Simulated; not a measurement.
# Na2S4H2TmRb, a composed functional: a self-consistent calculation at fixed positions

Program: an electronic-structure code (development build), plane waves with its own PAW datasets. The cell is a stack of two films. It was generated, and needn't be a real material.

## Input

Lengths are in Å, energies in eV and positions fractional. Keys for the starting density, mixing and convergence are left out.

```yaml
crystal:
  lattice:
    - [4.145497, 0.002311, 0.012206]
    - [-0.004085, -7.348915, -0.008292]
    - [0.023362, 0.008985, 7.905324]
  atoms:
    - { symbol: Na, position: [0.89397, 0.4183, 0.381902] }
    - { symbol: Na, position: [0.884717, 0.917509, 0.380389] }
    - { symbol: S, position: [0.876303, 0.166274, 0.131898] }
    - { symbol: S, position: [0.370936, 0.67464, 0.367147] }
    - { symbol: H, position: [0.386745, 0.664632, 0.194888] }
    - { symbol: H, position: [0.524016, 0.167577, 0.115087] }
    - { symbol: Tm, position: [0.486164, 0.423866, 0.867586] }
    - { symbol: S, position: [0.974932, 0.562713, 0.661349] }
    - { symbol: S, position: [0.49193, 0.168901, 0.627281] }
    - { symbol: Rb, position: [0.973706, 0.939047, 0.871038] }
kpoints:
  mp_grid: { grid: [4, 3, 3], shift: [0.5, 0.0, 0.5] }
magnetization:
  spin_polarized: false
scf:
  occupations: { method: cold, width: 0.0192 }
  lower_state_search: "off"
hamiltonian:
  pseudopotentials: { kind: paw }
  xc:
    exchange: { pbe: { weight: 1.0, kappa: 1.034, mu: 0.2123 } }
    correlation: pbesol
basis:
  ecutwfc: 420
```

## Result

- Free energy: -22827.9933 eV per cell, -2282.7993 eV per atom (its zero depends on the PAW datasets)
- Energy extrapolated to zero smearing: -22827.9936 eV per cell
- Valence electrons: 76
- k-points at the start of the run: 18
- Spin: not polarised

Electrons near each atom are the smooth valence density's integral over a sphere (radii in Å: Na 1.40, S 1.32, H 0.66, Tm 1.40, Rb 1.40). The spheres may overlap, only waves up to 11 Å⁻¹ are summed, and the values aren't ionic charges.

| Atom | Electrons |
|---|---|
| Na 1 | 8.38 |
| Na 2 | 8.28 |
| S 3 | 5.45 |
| S 4 | 5.47 |
| H 5 | 0.76 |
| H 6 | 0.66 |
| Tm 7 | 20.80 |
| S 8 | 5.24 |
| S 9 | 5.19 |
| Rb 10 | 7.55 |

Long-wave Fourier components of the smooth valence density, as its integral over the cell times exp(-iG·r), in electrons:

| h k l | d, Å | Re | Im |
|---|---|---|---|
| 0 0 1 | 7.905 | 1.44 | 9.18 |
| 0 1 0 | 7.349 | -13.8 | -9.35 |
| 0 1 -1 | 5.388 | -10.3 | 2.23 |
| 0 1 1 | 5.376 | 3.40 | -18.9 |
| 1 0 0 | 4.145 | -2.27 | 9.00 |
| 0 0 2 | 3.953 | -4.24 | 29.7 |
| 1 0 1 | 3.680 | -6.79 | -19.2 |
| 0 2 0 | 3.674 | 17.3 | 17.4 |
| 1 0 -1 | 3.662 | -18.8 | 11.3 |
| 1 -1 0 | 3.612 | 13.7 | -5.54 |
| 1 1 0 | 3.609 | 20.5 | 14.4 |
| 0 1 -2 | 3.484 | 4.76 | 12.1 |
| 0 1 2 | 3.478 | 0.94 | -13.3 |
| 0 2 -1 | 3.335 | 8.72 | -3.52 |

This state isn't known to be the ground state.
